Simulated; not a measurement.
# S4Sb4Br4, a composed functional: a self-consistent calculation at fixed positions

Program: an electronic-structure code (development build), plane waves with its own PAW datasets. The cell is a known structure type with other elements put in, then strained and with its atoms displaced. It was generated, and needn't be a real material.

## Input

Lengths are in Å, energies in eV and positions fractional. Keys for the starting density, mixing and convergence are left out.

```yaml
crystal:
  lattice:
    - [8.203443, -0.013749, 0.006885]
    - [-0.016347, 9.756395, 0.011436]
    - [0.003313, 0.004628, 3.94241]
  atoms:
    - { symbol: S, position: [0.837046, 0.045852, 0.272025] }
    - { symbol: S, position: [0.158589, 0.956646, 0.759484] }
    - { symbol: S, position: [0.348147, 0.445536, 0.26322] }
    - { symbol: S, position: [0.657524, 0.539164, 0.752428] }
    - { symbol: Sb, position: [0.125455, 0.120773, 0.261785] }
    - { symbol: Sb, position: [0.888009, 0.880856, 0.742505] }
    - { symbol: Sb, position: [0.615777, 0.382764, 0.242087] }
    - { symbol: Sb, position: [0.388101, 0.62414, 0.747584] }
    - { symbol: Br, position: [0.514531, 0.829186, 0.258618] }
    - { symbol: Br, position: [0.494316, 0.168199, 0.751094] }
    - { symbol: Br, position: [0.997337, 0.667891, 0.227603] }
    - { symbol: Br, position: [0.997826, 0.332933, 0.760818] }
kpoints:
  mp_grid: { grid: [3, 2, 5], shift: [0.5, 0.5, 0.5] }
magnetization:
  spin_polarized: false
scf:
  occupations: { method: fermi_dirac, width: 0.1375 }
  lower_state_search: "off"
hamiltonian:
  pseudopotentials: { kind: paw }
  xc:
    exchange: { pbe: { weight: 1.0, kappa: 0.728, mu: 0.1924 } }
    correlation: lda
basis:
  ecutwfc: 420
```

## Result

- Free energy: -40954.4401 eV per cell, -3412.8700 eV per atom (its zero depends on the PAW datasets)
- Energy extrapolated to zero smearing: -40954.4390 eV per cell
- Valence electrons: 112
- k-points at the start of the run: 15
- Spin: not polarised

Electrons near each atom are the smooth valence density's integral over a sphere (radii in Å: S 1.32, Sb 1.40, Br 1.40). The spheres may overlap, only waves up to 11 Å⁻¹ are summed, and the values aren't ionic charges.

| Atom | Electrons |
|---|---|
| S 1 | 5.41 |
| S 2 | 5.50 |
| S 3 | 5.48 |
| S 4 | 5.52 |
| Sb 5 | 12.97 |
| Sb 6 | 13.06 |
| Sb 7 | 13.14 |
| Sb 8 | 12.99 |
| Br 9 | 6.06 |
| Br 10 | 6.06 |
| Br 11 | 6.06 |
| Br 12 | 6.05 |

Long-wave Fourier components of the smooth valence density, as its integral over the cell times exp(-iG·r), in electrons:

| h k l | d, Å | Re | Im |
|---|---|---|---|
| 0 1 0 | 9.756 | -0.01 | -0.22 |
| 1 0 0 | 8.203 | -0.85 | 0.16 |
| 1 -1 0 | 6.289 | 27.9 | -1.31 |
| 1 1 0 | 6.269 | 25.8 | -0.71 |
| 0 2 0 | 4.878 | 6.79 | 0.47 |
| 1 -2 0 | 4.199 | 22.6 | 0.38 |
| 1 2 0 | 4.187 | -22.2 | 1.43 |
| 2 0 0 | 4.102 | 16.1 | -0.38 |
| 0 0 1 | 3.942 | -0.77 | 0.12 |
| 2 -1 0 | 3.786 | 22.0 | -1.71 |
| 2 1 0 | 3.777 | -25.0 | 1.61 |
| 0 1 1 | 3.658 | -19.8 | 0.47 |
| 0 1 -1 | 3.652 | 16.4 | -0.25 |
| 1 0 1 | 3.556 | 0.03 | 0.95 |

This state isn't known to be the ground state.
